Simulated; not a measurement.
# PtCoO2, r2SCAN: a self-consistent calculation at fixed positions

Program: an electronic-structure code (development build), plane waves with its own PAW datasets. The cell is a known structure type with other elements put in, then strained and with its atoms displaced. It was generated, and needn't be a real material.

## Input

Lengths are in Å, energies in eV and positions fractional. Keys for the starting density, mixing and convergence are left out.

```yaml
crystal:
  lattice:
    - [1.397755, 2.497368, -0.125863]
    - [-1.391793, 2.493926, -0.086958]
    - [-0.083489, -1.921171, 6.087402]
  atoms:
    - { symbol: Pt, position: [0.058933, 0.963673, 0.017997] }
    - { symbol: Co, position: [0.535493, 0.61449, 0.513078] }
    - { symbol: O, position: [0.091414, 0.119083, 0.385179] }
    - { symbol: O, position: [0.892729, 0.926412, 0.645915] }
kpoints:
  mp_grid: { grid: [7, 7, 3], shift: [0.5, 0.0, 0.0] }
magnetization:
  spin_polarized: true
scf:
  occupations: { method: fermi_dirac }
hamiltonian:
  pseudopotentials: { kind: paw }
  xc: r2scan
basis:
  ecutwfc: 500
```

## Result

- Free energy: -18801.0037 eV per cell, -4700.2509 eV per atom (its zero depends on the PAW datasets)
- Energy extrapolated to zero smearing: -18800.9722 eV per cell
- Valence electrons: 47
- k-points at the start of the run: 74
- Spin: collinear, with every site's spin moment under 0.01 μB

Electrons near each atom are the smooth valence density's integral over a sphere (radii in Å: Pt 1.40, Co 1.39, O 0.95). The spheres may overlap, only waves up to 11 Å⁻¹ are summed, and the values aren't ionic charges.

| Atom | Electrons |
|---|---|
| Pt 1 | 16.82 |
| Co 2 | 19.84 |
| O 3 | 6.01 |
| O 4 | 5.91 |

Long-wave Fourier components of the smooth valence density, as its integral over the cell times exp(-iG·r), in electrons:

| h k l | d, Å | Re | Im |
|---|---|---|---|
| 0 0 1 | 5.998 | -7.37 | 0.24 |
| 0 0 2 | 2.999 | 22.4 | -4.37 |
| 1 1 -1 | 2.494 | 5.02 | 8.28 |
| 0 1 0 | 2.405 | 5.97 | 8.29 |
| 1 0 0 | 2.391 | 3.02 | -0.26 |
| 1 0 -1 | 2.389 | 18.0 | -3.77 |
| 0 1 -1 | 2.359 | 15.4 | -3.64 |
| 1 1 0 | 2.348 | 16.8 | -10.1 |
| 1 1 -2 | 2.261 | 8.50 | -7.46 |
| 0 1 1 | 2.124 | 7.79 | -4.96 |
| 1 0 1 | 2.084 | 9.25 | -5.89 |
| 1 0 -2 | 2.080 | -7.03 | -1.42 |
| 0 1 -2 | 2.032 | -6.16 | 7.78 |
| 0 0 3 | 1.999 | 1.40 | -1.21 |

This state isn't known to be the ground state.
